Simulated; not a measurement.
# Tb2Co4, r2SCAN: a self-consistent calculation at fixed positions

Program: an electronic-structure code (development build), plane waves with its own PAW datasets. The cell is a known structure type with other elements put in, at an estimated volume. It was generated, and needn't be a real material.

## Input

Lengths are in Å, energies in eV and positions fractional. Keys for the starting density, mixing and convergence are left out.

```yaml
crystal:
  lattice:
    - [0.0, 3.668303, 3.668303]
    - [3.668303, 0.0, 3.668303]
    - [3.668303, 3.668303, 0.0]
  atoms:
    - { symbol: Tb, position: [0.0, 0.0, 0.0] }
    - { symbol: Tb, position: [0.25, 0.25, 0.25] }
    - { symbol: Co, position: [0.625, 0.625, 0.625] }
    - { symbol: Co, position: [0.125, 0.625, 0.625] }
    - { symbol: Co, position: [0.625, 0.625, 0.125] }
    - { symbol: Co, position: [0.625, 0.125, 0.625] }
kpoints:
  mp_grid: { grid: [4, 4, 4], shift: [0.0, 0.0, 0.0] }
magnetization:
  spin_polarized: false
scf:
  occupations: { method: fermi_dirac }
  lower_state_search: standard
hamiltonian:
  pseudopotentials: { kind: paw }
  xc: r2scan
basis:
  ecutwfc: 500
```

## Result

- Free energy: -40427.7830 eV per cell, -6737.9638 eV per atom (its zero depends on the PAW datasets)
- Energy extrapolated to zero smearing: -40427.5902 eV per cell
- Valence electrons: 106
- k-points at the start of the run: 36 (the crystal's symmetry wasn't imposed)
- Spin: not polarised

Electrons near each atom are the smooth valence density's integral over a sphere (radii in Å: Tb 1.40, Co 1.39). The spheres may overlap, only waves up to 11 Å⁻¹ are summed, and the values aren't ionic charges.

| Atom | Electrons |
|---|---|
| Tb 1 | 16.93 |
| Tb 2 | 16.93 |
| Co 3 | 16.64 |
| Co 4 | 16.64 |
| Co 5 | 16.64 |
| Co 6 | 16.64 |

Long-wave Fourier components of the smooth valence density, as its integral over the cell times exp(-iG·r), in electrons:

| h k l | d, Å | Re | Im |
|---|---|---|---|
| 0 1 0 | 4.236 | -6.17 | 6.17 |
| 1 0 0 | 4.236 | -6.17 | 6.17 |
| 0 0 1 | 4.236 | -6.17 | 6.17 |
| 1 1 1 | 4.236 | -6.17 | -6.17 |
| 1 -1 0 | 2.594 | 20.4 | 0.00 |
| 0 1 -1 | 2.594 | 20.4 | 0.00 |
| 1 0 -1 | 2.594 | 20.4 | 0.00 |
| 1 1 2 | 2.594 | 20.4 | 0.00 |
| 1 2 1 | 2.594 | 20.4 | 0.00 |
| 2 1 1 | 2.594 | 20.4 | 0.00 |
| 0 2 1 | 2.212 | 23.4 | 23.4 |
| 1 2 0 | 2.212 | 23.4 | 23.4 |
| 1 -1 1 | 2.212 | 23.4 | -23.4 |
| 1 -1 -1 | 2.212 | 23.4 | 23.4 |

This state isn't known to be the ground state.
